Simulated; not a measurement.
# Tl4Ni4O10, PBE +U: a self-consistent calculation at fixed positions

Program: an electronic-structure code (development build), plane waves with its own PAW datasets. The cell is a known structure type with other elements put in, at an estimated volume. It was generated, and needn't be a real material.

## Input

Lengths are in Å, energies in eV and positions fractional. Keys for the starting density, mixing and convergence are left out.

```yaml
crystal:
  lattice:
    - [5.20171282, 1.75114362, 0.0]
    - [6.35091513, -1.75114262, -6.28686714]
    - [1.14920231, 3.50228624, -6.28686714]
  atoms:
    - { symbol: Tl, position: [0.320805, 0.875435, 0.277315] }
    - { symbol: Tl, position: [0.820805, 0.375435, 0.777315] }
    - { symbol: Tl, position: [0.179195, 0.624565, 0.222685] }
    - { symbol: Tl, position: [0.679195, 0.124565, 0.722685] }
    - { symbol: Ni, position: [0.073285, 0.631295, 0.779005], spin: 2.0 }
    - { symbol: Ni, position: [0.573285, 0.131295, 0.279005], spin: 2.0 }
    - { symbol: Ni, position: [0.426715, 0.868705, 0.720995], spin: 2.0 }
    - { symbol: Ni, position: [0.926715, 0.368705, 0.220995], spin: -2.0 }
    - { symbol: O, position: [0.25, 0.75, 0.75] }
    - { symbol: O, position: [0.75, 0.25, 0.25] }
    - { symbol: O, position: [0.2546, 0.0998, 0.4226] }
    - { symbol: O, position: [0.7546, 0.5998, 0.9226] }
    - { symbol: O, position: [0.2454, 0.4002, 0.0774] }
    - { symbol: O, position: [0.7454, 0.9002, 0.5774] }
    - { symbol: O, position: [0.2346, 0.5188, 0.6421] }
    - { symbol: O, position: [0.7346, 0.0188, 0.1421] }
    - { symbol: O, position: [0.2654, 0.9812, 0.8579] }
    - { symbol: O, position: [0.7654, 0.4812, 0.3579] }
kpoints:
  mp_grid: { grid: [4, 3, 3], shift: [0.0, 0.0, 0.0] }
magnetization:
  spin_polarized: true
scf:
  occupations: { method: fermi_dirac }
hamiltonian:
  pseudopotentials: { kind: paw }
  xc: pbe
  hubbard:
    projectors: all-electron-ortho-atomic
    sites: [{ species: Ni, l: d, u_eff: 2.73 }]
basis:
  ecutwfc: 420
```

## Result

- Free energy: -74782.4967 eV per cell, -4154.5832 eV per atom (its zero depends on the PAW datasets)
- Energy extrapolated to zero smearing: -74782.3762 eV per cell
- Valence electrons: 184
- k-points at the start of the run: 19
- Spin: collinear
- Total spin moment of the cell: about 0.0 μB

Electrons near each atom are the smooth valence density's integral over a sphere (radii in Å: Tl 1.40, Ni 1.38, O 0.95). The spheres may overlap, only waves up to 11 Å⁻¹ are summed, and the values aren't ionic charges. The spin moments are the program's own, from other spheres that don't overlap.

| Atom | Electrons | Spin moment, μB |
|---|---|---|
| Tl 1 | 11.17 | 0.01 |
| Tl 2 | 11.17 | -0.01 |
| Tl 3 | 11.17 | -0.01 |
| Tl 4 | 11.17 | 0.01 |
| Ni 5 | 20.27 | -0.85 |
| Ni 6 | 20.27 | 0.85 |
| Ni 7 | 20.27 | 0.85 |
| Ni 8 | 20.27 | -0.85 |
| O 9 | 5.74 | 0.00 |
| O 10 | 5.74 | 0.00 |
| O 11 | 5.74 | 0.10 |
| O 12 | 5.74 | -0.10 |
| O 13 | 5.74 | -0.10 |
| O 14 | 5.74 | 0.10 |
| O 15 | 5.74 | -0.25 |
| O 16 | 5.74 | 0.25 |
| O 17 | 5.74 | 0.25 |
| O 18 | 5.74 | -0.25 |

Long-wave Fourier components of the smooth valence density, as its integral over the cell times exp(-iG·r), in electrons:

| h k l | d, Å | Re | Im |
|---|---|---|---|
| 0 1 1 | 6.287 | -52.5 | 0.00 |
| 1 1 0 | 5.117 | -6.31 | 0.00 |
| 1 2 1 | 4.372 | 46.9 | 0.00 |
| 1 0 -1 | 3.659 | -0.98 | 0.00 |
| 1 0 1 | 3.314 | 23.1 | 0.00 |
| 0 1 -1 | 3.314 | 23.1 | 0.00 |
| 0 2 2 | 3.143 | 32.4 | 0.00 |
| 1 1 2 | 3.004 | 9.97 | 0.00 |
| 0 2 0 | 3.004 | 9.97 | 0.00 |
| 1 3 2 | 2.923 | -68.6 | 0.00 |
| 1 -1 0 | 2.863 | -76.4 | 0.00 |
| 0 0 2 | 2.863 | -76.4 | 0.00 |
| 2 2 0 | 2.558 | -71.3 | 0.00 |
| 2 3 1 | 2.534 | -15.0 | 0.00 |

This state isn't known to be the ground state.
